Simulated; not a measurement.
# Si2Ag2W, a composed functional: a self-consistent calculation at fixed positions

Program: an electronic-structure code (development build), plane waves with its own PAW datasets. The cell is a known structure type with other elements put in, at an estimated volume. It was generated, and needn't be a real material.

## Input

Lengths are in Å, energies in eV and positions fractional. Keys for the starting density, mixing and convergence are left out.

```yaml
crystal:
  lattice:
    - [0.0, 4.180018, 0.0]
    - [4.180018, 0.0, 0.0]
    - [2.090009, 2.090009, -5.000753]
  atoms:
    - { symbol: Si, position: [0.389, 0.389, 0.222] }
    - { symbol: Si, position: [0.611, 0.611, 0.778] }
    - { symbol: Ag, position: [0.75, 0.25, 0.5] }
    - { symbol: Ag, position: [0.25, 0.75, 0.5] }
    - { symbol: W, position: [0.0, 0.0, 0.0] }
kpoints:
  mp_grid: { grid: [5, 5, 4], shift: [0.5, 0.5, 0.5] }
magnetization:
  spin_polarized: false
scf:
  occupations: { method: fermi_dirac }
  lower_state_search: "off"
hamiltonian:
  pseudopotentials: { kind: paw }
  xc: { exchange: { pbe: 0.86, b88: 0.14 }, correlation: pbesol }
basis:
  ecutwfc: 420
```

## Result

- Free energy: -26880.7868 eV per cell, -5376.1574 eV per atom (its zero depends on the PAW datasets)
- Energy extrapolated to zero smearing: -26880.7025 eV per cell
- Valence electrons: 60
- k-points at the start of the run: 30
- Spin: not polarised

Electrons near each atom are the smooth valence density's integral over a sphere (radii in Å: Si 1.40, Ag 1.40, W 1.40). The spheres may overlap, only waves up to 11 Å⁻¹ are summed, and the values aren't ionic charges.

| Atom | Electrons |
|---|---|
| Si 1 | 3.58 |
| Si 2 | 3.58 |
| Ag 3 | 18.34 |
| Ag 4 | 18.34 |
| W 5 | 11.92 |

Long-wave Fourier components of the smooth valence density, as its integral over the cell times exp(-iG·r), in electrons:

| h k l | d, Å | Re | Im |
|---|---|---|---|
| 0 0 1 | 5.001 | -20.6 | 0.00 |
| 0 1 0 | 3.857 | 6.39 | 0.00 |
| 0 1 1 | 3.857 | 6.39 | 0.00 |
| 1 0 0 | 3.857 | 6.39 | 0.00 |
| 1 0 1 | 3.857 | 6.39 | 0.00 |
| 1 1 1 | 2.956 | -15.8 | 0.00 |
| 1 -1 0 | 2.956 | -15.8 | 0.00 |
| 0 1 2 | 2.606 | 6.62 | 0.00 |
| 0 1 -1 | 2.606 | 6.62 | 0.00 |
| 1 0 2 | 2.606 | 6.62 | 0.00 |
| 1 0 -1 | 2.606 | 6.62 | 0.00 |
| 1 1 0 | 2.545 | 28.0 | 0.00 |
| 1 1 2 | 2.545 | 28.0 | 0.00 |
| 1 -1 1 | 2.545 | 28.0 | 0.00 |

This state isn't known to be the ground state.
